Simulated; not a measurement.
# Cs2HgF6, PBE: a self-consistent calculation at fixed positions

Program: an electronic-structure code (development build), plane waves with its own PAW datasets. The cell is a known structure type with other elements put in, then strained and with its atoms displaced. It was generated, and needn't be a real material.

## Input

Lengths are in Å, energies in eV and positions fractional. Keys for the starting density, mixing and convergence are left out.

```yaml
crystal:
  lattice:
    - [3.510998, 6.09901, 0.011508]
    - [-3.545704, 6.119047, -0.016574]
    - [0.016067, -0.001673, 4.029642]
  atoms:
    - { symbol: Cs, position: [0.373965, 0.307117, 0.491912] }
    - { symbol: Cs, position: [0.657918, 0.656329, 0.566168] }
    - { symbol: Hg, position: [0.995268, 0.994461, 0.985971] }
    - { symbol: F, position: [0.244957, 0.803237, 0.54625] }
    - { symbol: F, position: [0.776875, 0.979449, 0.414812] }
    - { symbol: F, position: [0.973608, 0.239146, 0.527642] }
    - { symbol: F, position: [0.703394, 0.315031, 0.019286] }
    - { symbol: F, position: [0.354591, 0.996022, 0.990743] }
    - { symbol: F, position: [0.005276, 0.648555, 0.069879] }
kpoints:
  mp_grid: { grid: [3, 3, 5], shift: [0.5, 0.5, 0.5] }
magnetization:
  spin_polarized: false
scf:
  occupations: { method: fermi_dirac }
  lower_state_search: "off"
hamiltonian:
  pseudopotentials: { kind: paw }
  xc: pbe
basis:
  ecutwfc: 420
```

## Result

- Free energy: -30002.4726 eV per cell, -3333.6081 eV per atom (its zero depends on the PAW datasets)
- Energy extrapolated to zero smearing: -30002.2314 eV per cell
- Valence electrons: 80
- k-points at the start of the run: 23
- Spin: not polarised

Electrons near each atom are the smooth valence density's integral over a sphere (radii in Å: Cs 1.40, Hg 1.40, F 0.96). The spheres may overlap, only waves up to 11 Å⁻¹ are summed, and the values aren't ionic charges.

| Atom | Electrons |
|---|---|
| Cs 1 | 6.70 |
| Cs 2 | 6.70 |
| Hg 3 | 18.21 |
| F 4 | 6.56 |
| F 5 | 6.57 |
| F 6 | 6.53 |
| F 7 | 6.60 |
| F 8 | 6.55 |
| F 9 | 6.53 |

Long-wave Fourier components of the smooth valence density, as its integral over the cell times exp(-iG·r), in electrons:

| h k l | d, Å | Re | Im |
|---|---|---|---|
| 0 1 0 | 6.126 | 20.7 | -0.18 |
| 1 1 0 | 6.109 | 19.0 | -1.46 |
| 1 0 0 | 6.096 | 17.7 | 3.24 |
| 0 0 1 | 4.029 | 6.41 | -0.33 |
| 1 2 0 | 3.536 | 10.9 | -4.34 |
| 1 -1 0 | 3.528 | 5.26 | -5.40 |
| 2 1 0 | 3.519 | 10.5 | 7.25 |
| 0 1 -1 | 3.378 | 10.3 | -0.18 |
| 1 0 1 | 3.372 | 15.2 | -0.74 |
| 1 1 -1 | 3.365 | 0.73 | -1.09 |
| 1 1 1 | 3.362 | 16.9 | 4.68 |
| 0 1 1 | 3.355 | 9.53 | 0.16 |
| 1 0 -1 | 3.352 | 7.44 | 2.05 |
| 0 2 0 | 3.063 | 4.70 | 3.18 |

This state isn't known to be the ground state.
